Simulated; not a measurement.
# CH4, a composed functional: a self-consistent calculation at fixed positions

Program: an electronic-structure code (development build), plane waves with its own PAW datasets. The system is an isolated atom, molecule or cluster in a periodic box.

## Input

Lengths are in Å, energies in eV and positions fractional. Keys for the starting density, mixing and convergence are left out.

```yaml
crystal:
  lattice:
    - [12.607238, 0.0, 0.0]
    - [0.0, 12.851661, 0.0]
    - [0.0, 0.0, 12.857435]
  atoms:
    - { symbol: C, position: [0.500011277, 0.503098778, 0.490779505] }
    - { symbol: H, position: [0.461350332, 0.489567213, 0.565782219] }
    - { symbol: H, position: [0.54122513, 0.434412848, 0.470043251] }
    - { symbol: H, position: [0.557164946, 0.565587152, 0.498488449] }
    - { symbol: H, position: [0.442835054, 0.519334582, 0.434217781] }
kpoints:
  mp_grid: { grid: [1, 1, 1], shift: [0, 0, 0] }
magnetization:
  spin_polarized: false
scf:
  occupations: { method: fermi_dirac, width: 0.0402 }
hamiltonian:
  pseudopotentials: { kind: paw }
  xc: { exchange: pbe, correlation: pbe, exx: { coeff: 0.433 } }
basis:
  ecutwfc: 420
```

## Result

- Free energy: -316.1708 eV per cell, -63.2342 eV per atom (its zero depends on the PAW datasets)
- Valence electrons: 8
- k-points at the start of the run: 1
- Spin: not polarised

Electrons near each atom are the smooth valence density's integral over a sphere (radii in Å: C 1.06, H 0.66). The spheres may overlap, only waves up to 11 Å⁻¹ are summed, and the values aren't ionic charges.

| Atom | Electrons |
|---|---|
| C 1 | 4.70 |
| H 2 | 0.87 |
| H 3 | 0.92 |
| H 4 | 0.88 |
| H 5 | 0.94 |

Long-wave Fourier components of the smooth valence density, as its integral over the cell times exp(-iG·r), in electrons:

| h k l | d, Å | Re | Im |
|---|---|---|---|
| 0 0 1 | 12.857 | -7.61 | -0.41 |
| 0 1 0 | 12.852 | -7.62 | 0.13 |
| 1 0 0 | 12.607 | -7.61 | 0.02 |
| 0 1 1 | 9.089 | 7.26 | 0.26 |
| 0 1 -1 | 9.089 | 7.25 | -0.52 |
| 1 0 1 | 9.002 | 7.25 | 0.34 |
| 1 0 -1 | 9.002 | 7.23 | -0.44 |
| 1 1 0 | 9.000 | 7.25 | -0.09 |
| 1 -1 0 | 9.000 | 7.26 | 0.14 |
| 1 1 1 | 7.373 | -6.91 | -0.27 |
| 1 1 -1 | 7.373 | -6.88 | 0.52 |
| 1 -1 1 | 7.373 | -6.92 | -0.43 |
| 1 -1 -1 | 7.373 | -6.92 | 0.23 |
| 0 0 2 | 6.429 | 6.56 | 0.76 |

This state isn't known to be the ground state.
